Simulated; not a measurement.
# Pr2Se6Mn2, r2SCAN: a self-consistent calculation at fixed positions

Program: an electronic-structure code (development build), plane waves with its own PAW datasets. The cell is a known structure type with other elements put in, at an estimated volume. It was generated, and needn't be a real material.

## Input

Lengths are in Å, energies in eV and positions fractional. Keys for the starting density, mixing and convergence are left out.

```yaml
crystal:
  lattice:
    - [3.984618, 0.0, 0.0]
    - [1.992309, -6.32483, 0.0]
    - [0.0, 0.0, -9.182793]
  atoms:
    - { symbol: Pr, position: [0.74907, 0.50186, 0.75] }
    - { symbol: Pr, position: [0.25093, 0.49814, 0.25] }
    - { symbol: Se, position: [0.08274, 0.83452, 0.75] }
    - { symbol: Se, position: [0.91726, 0.16548, 0.25] }
    - { symbol: Mn, position: [0.0, 0.0, 0.0] }
    - { symbol: Mn, position: [0.0, 0.0, 0.5] }
    - { symbol: Se, position: [0.35502, 0.28996, 0.94136] }
    - { symbol: Se, position: [0.64498, 0.71004, 0.44136] }
    - { symbol: Se, position: [0.64498, 0.71004, 0.05864] }
    - { symbol: Se, position: [0.35502, 0.28996, 0.55864] }
kpoints:
  mp_grid: { grid: [5, 3, 2], shift: [0.5, 0.0, 0.0] }
magnetization:
  spin_polarized: false
scf:
  occupations: { method: cold, width: 0.0722 }
  lower_state_search: standard
hamiltonian:
  pseudopotentials: { kind: paw }
  xc: r2scan
basis:
  ecutwfc: 500
```

## Result

- Free energy: -54580.0611 eV per cell, -5458.0061 eV per atom (its zero depends on the PAW datasets)
- Energy extrapolated to zero smearing: -54580.0535 eV per cell
- Valence electrons: 152
- k-points at the start of the run: 16
- Spin: not polarised

Electrons near each atom are the smooth valence density's integral over a sphere (radii in Å: Pr 1.40, Se 1.40, Mn 1.40). The spheres may overlap, only waves up to 11 Å⁻¹ are summed, and the values aren't ionic charges.

| Atom | Electrons |
|---|---|
| Pr 1 | 10.34 |
| Pr 2 | 10.34 |
| Se 3 | 15.12 |
| Se 4 | 15.12 |
| Mn 5 | 14.09 |
| Mn 6 | 14.09 |
| Se 7 | 15.03 |
| Se 8 | 15.03 |
| Se 9 | 15.03 |
| Se 10 | 15.03 |

Long-wave Fourier components of the smooth valence density, as its integral over the cell times exp(-iG·r), in electrons:

| h k l | d, Å | Re | Im |
|---|---|---|---|
| 0 1 0 | 6.325 | 6.83 | 0.00 |
| 0 1 1 | 5.209 | -4.83 | 0.00 |
| 0 1 -1 | 5.209 | 4.83 | 0.00 |
| 0 0 2 | 4.591 | 20.7 | 0.00 |
| 1 0 0 | 3.800 | 14.3 | 0.00 |
| 1 1 0 | 3.800 | 14.3 | 0.00 |
| 0 1 2 | 3.716 | 15.9 | 0.00 |
| 0 1 -2 | 3.716 | 15.9 | 0.00 |
| 1 0 1 | 3.512 | 12.1 | 0.00 |
| 1 0 -1 | 3.512 | -12.1 | 0.00 |
| 1 1 1 | 3.512 | -12.1 | 0.00 |
| 1 1 -1 | 3.512 | 12.1 | 0.00 |
| 0 2 0 | 3.162 | -17.2 | 0.00 |
| 0 2 1 | 2.990 | -26.2 | 0.00 |

This state isn't known to be the ground state.
